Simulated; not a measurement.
# Cd2Ge2Li4S8, r2SCAN: a self-consistent calculation at fixed positions

Program: an electronic-structure code (development build), plane waves with its own PAW datasets. The cell is strained, with displaced atoms. It was generated, and needn't be a real material.

## Input

Lengths are in Å, energies in eV and positions fractional. Keys for the starting density, mixing and convergence are left out.

```yaml
crystal:
  lattice:
    - [7.845123, -0.052011, -0.095935]
    - [-0.046045, 6.738233, 0.02626]
    - [-0.078966, 0.024416, 6.302069]
  atoms:
    - { symbol: Cd, position: [0.003416, 0.854287, 0.373516] }
    - { symbol: Cd, position: [0.497892, 0.147541, 0.866855] }
    - { symbol: Ge, position: [0.500577, 0.826019, 0.37555] }
    - { symbol: Ge, position: [0.004481, 0.175005, 0.880775] }
    - { symbol: Li, position: [0.747555, 0.659011, 0.876412] }
    - { symbol: Li, position: [0.742997, 0.333609, 0.376944] }
    - { symbol: Li, position: [0.24785, 0.666771, 0.878686] }
    - { symbol: Li, position: [0.252559, 0.33392, 0.36994] }
    - { symbol: S, position: [0.005778, 0.863911, 0.778261] }
    - { symbol: S, position: [0.491819, 0.12903, 0.275115] }
    - { symbol: S, position: [0.73591, 0.668572, 0.250419] }
    - { symbol: S, position: [0.773221, 0.323211, 0.7572] }
    - { symbol: S, position: [0.269447, 0.666092, 0.249448] }
    - { symbol: S, position: [0.230832, 0.32535, 0.756021] }
    - { symbol: S, position: [0.499357, 0.806711, 0.719761] }
    - { symbol: S, position: [0.994041, 0.192642, 0.222373] }
kpoints:
  mp_grid: { grid: [3, 3, 3], shift: [0.0, 0.5, 0.5] }
magnetization:
  spin_polarized: false
scf:
  occupations: { method: methfessel_paxton, width: 0.0115 }
  lower_state_search: "off"
hamiltonian:
  pseudopotentials: { kind: paw }
  xc: r2scan
basis:
  ecutwfc: 500
```

## Result

- Free energy: -33225.0196 eV per cell, -2076.5637 eV per atom (its zero depends on the PAW datasets)
- Energy extrapolated to zero smearing: -33225.0196 eV per cell
- Valence electrons: 128
- k-points at the start of the run: 14
- Spin: not polarised

Electrons near each atom are the smooth valence density's integral over a sphere (radii in Å: Cd 1.40, Ge 1.40, Li 1.40, S 1.32). The spheres may overlap, only waves up to 11 Å⁻¹ are summed, and the values aren't ionic charges.

| Atom | Electrons |
|---|---|
| Cd 1 | 18.74 |
| Cd 2 | 18.74 |
| Ge 3 | 13.42 |
| Ge 4 | 13.48 |
| Li 5 | 2.90 |
| Li 6 | 2.88 |
| Li 7 | 2.94 |
| Li 8 | 2.91 |
| S 9 | 5.44 |
| S 10 | 5.49 |
| S 11 | 5.39 |
| S 12 | 5.44 |
| S 13 | 5.43 |
| S 14 | 5.46 |
| S 15 | 5.49 |
| S 16 | 5.51 |

Long-wave Fourier components of the smooth valence density, as the integral over the cell of the density times exp(-iG·r), in electrons:

| h k l | d, Å | Re | Im |
|---|---|---|---|
| 1 0 0 | 7.843 | 0.15 | -1.25 |
| 0 1 0 | 6.738 | 29.1 | -0.28 |
| 0 0 1 | 6.301 | 0.28 | 0.09 |
| 1 -1 0 | 5.145 | 0.02 | -3.11 |
| 1 1 0 | 5.077 | -0.10 | 1.73 |
| 1 0 -1 | 4.972 | -3.14 | 5.84 |
| 1 0 1 | 4.854 | -2.73 | -6.23 |
| 0 1 1 | 4.619 | 28.1 | -27.7 |
| 0 1 -1 | 4.585 | -29.2 | -28.1 |
| 1 -1 -1 | 4.029 | -4.73 | 5.62 |
| 1 1 -1 | 3.974 | -4.49 | 4.98 |
| 1 -1 1 | 3.943 | -3.42 | -4.64 |
| 1 1 1 | 3.934 | -5.08 | -6.11 |
| 2 0 0 | 3.921 | 44.2 | -0.32 |

This state isn't known to be the ground state.
